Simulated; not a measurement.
# Rb2Fe2F12, PBEsol: a self-consistent calculation at fixed positions

Program: an electronic-structure code (development build), plane waves with its own PAW datasets. The cell is a known structure type with other elements put in, at an estimated volume. It was generated, and needn't be a real material.

## Input

Lengths are in Å, energies in eV and positions fractional. Keys for the starting density, mixing and convergence are left out.

```yaml
crystal:
  lattice:
    - [3.86273183, 5.77132551, 0.0]
    - [3.86273183, -5.77132551, 0.0]
    - [0.0, 0.0, -5.62571057]
  atoms:
    - { symbol: Rb, position: [0.25, 0.75, 0.5468] }
    - { symbol: Rb, position: [0.75, 0.25, 0.4532] }
    - { symbol: Fe, position: [0.5, 0.0, 0.0] }
    - { symbol: Fe, position: [0.0, 0.5, 0.0] }
    - { symbol: F, position: [0.4294, 0.5706, 0.8541] }
    - { symbol: F, position: [0.0706, 0.9294, 0.8541] }
    - { symbol: F, position: [0.5706, 0.4294, 0.1459] }
    - { symbol: F, position: [0.9294, 0.0706, 0.1459] }
    - { symbol: F, position: [0.6855, 0.9263, 0.7524] }
    - { symbol: F, position: [0.8145, 0.5737, 0.7524] }
    - { symbol: F, position: [0.9263, 0.6855, 0.2476] }
    - { symbol: F, position: [0.5737, 0.8145, 0.2476] }
    - { symbol: F, position: [0.3145, 0.0737, 0.2476] }
    - { symbol: F, position: [0.1855, 0.4263, 0.2476] }
    - { symbol: F, position: [0.0737, 0.3145, 0.7524] }
    - { symbol: F, position: [0.4263, 0.1855, 0.7524] }
kpoints:
  mp_grid: { grid: [3, 3, 3], shift: [0.0, 0.0, 0.5] }
magnetization:
  spin_polarized: false
scf:
  occupations: { method: fermi_dirac }
  lower_state_search: "off"
hamiltonian:
  pseudopotentials: { kind: paw }
  xc: pbesol
basis:
  ecutwfc: 420
```

## Result

- Free energy: -24916.2929 eV per cell, -1557.2683 eV per atom (its zero depends on the PAW datasets)
- Energy extrapolated to zero smearing: -24915.6078 eV per cell
- Valence electrons: 134
- k-points at the start of the run: 8
- Spin: not polarised

Electrons near each atom are the smooth valence density's integral over a sphere (radii in Å: Rb 1.40, Fe 1.40, F 0.96). The spheres may overlap, only waves up to 11 Å⁻¹ are summed, and the values aren't ionic charges.

| Atom | Electrons |
|---|---|
| Rb 1 | 7.51 |
| Rb 2 | 7.51 |
| Fe 3 | 14.98 |
| Fe 4 | 14.98 |
| F 5 | 6.38 |
| F 6 | 6.38 |
| F 7 | 6.38 |
| F 8 | 6.38 |
| F 9 | 6.50 |
| F 10 | 6.50 |
| F 11 | 6.50 |
| F 12 | 6.50 |
| F 13 | 6.50 |
| F 14 | 6.50 |
| F 15 | 6.50 |
| F 16 | 6.50 |

Long-wave Fourier components of the smooth valence density, as its integral over the cell times exp(-iG·r), in electrons:

| h k l | d, Å | Re | Im |
|---|---|---|---|
| 1 -1 0 | 5.771 | -22.2 | 0.00 |
| 0 0 1 | 5.626 | 31.4 | 0.00 |
| 0 1 1 | 4.231 | -0.09 | 0.00 |
| 0 1 -1 | 4.231 | 0.09 | 0.00 |
| 1 0 1 | 4.231 | 0.09 | 0.00 |
| 1 0 -1 | 4.231 | -0.09 | 0.00 |
| 1 -1 1 | 4.029 | -5.14 | 0.00 |
| 1 -1 -1 | 4.029 | -5.14 | 0.00 |
| 1 1 0 | 3.863 | -27.0 | 0.00 |
| 0 2 0 | 3.210 | 26.2 | 0.00 |
| 2 0 0 | 3.210 | 26.2 | 0.00 |
| 1 1 1 | 3.184 | -18.8 | 0.00 |
| 1 1 -1 | 3.184 | -18.8 | 0.00 |
| 1 -2 1 | 2.937 | 2.80 | 0.00 |

This state isn't known to be the ground state.
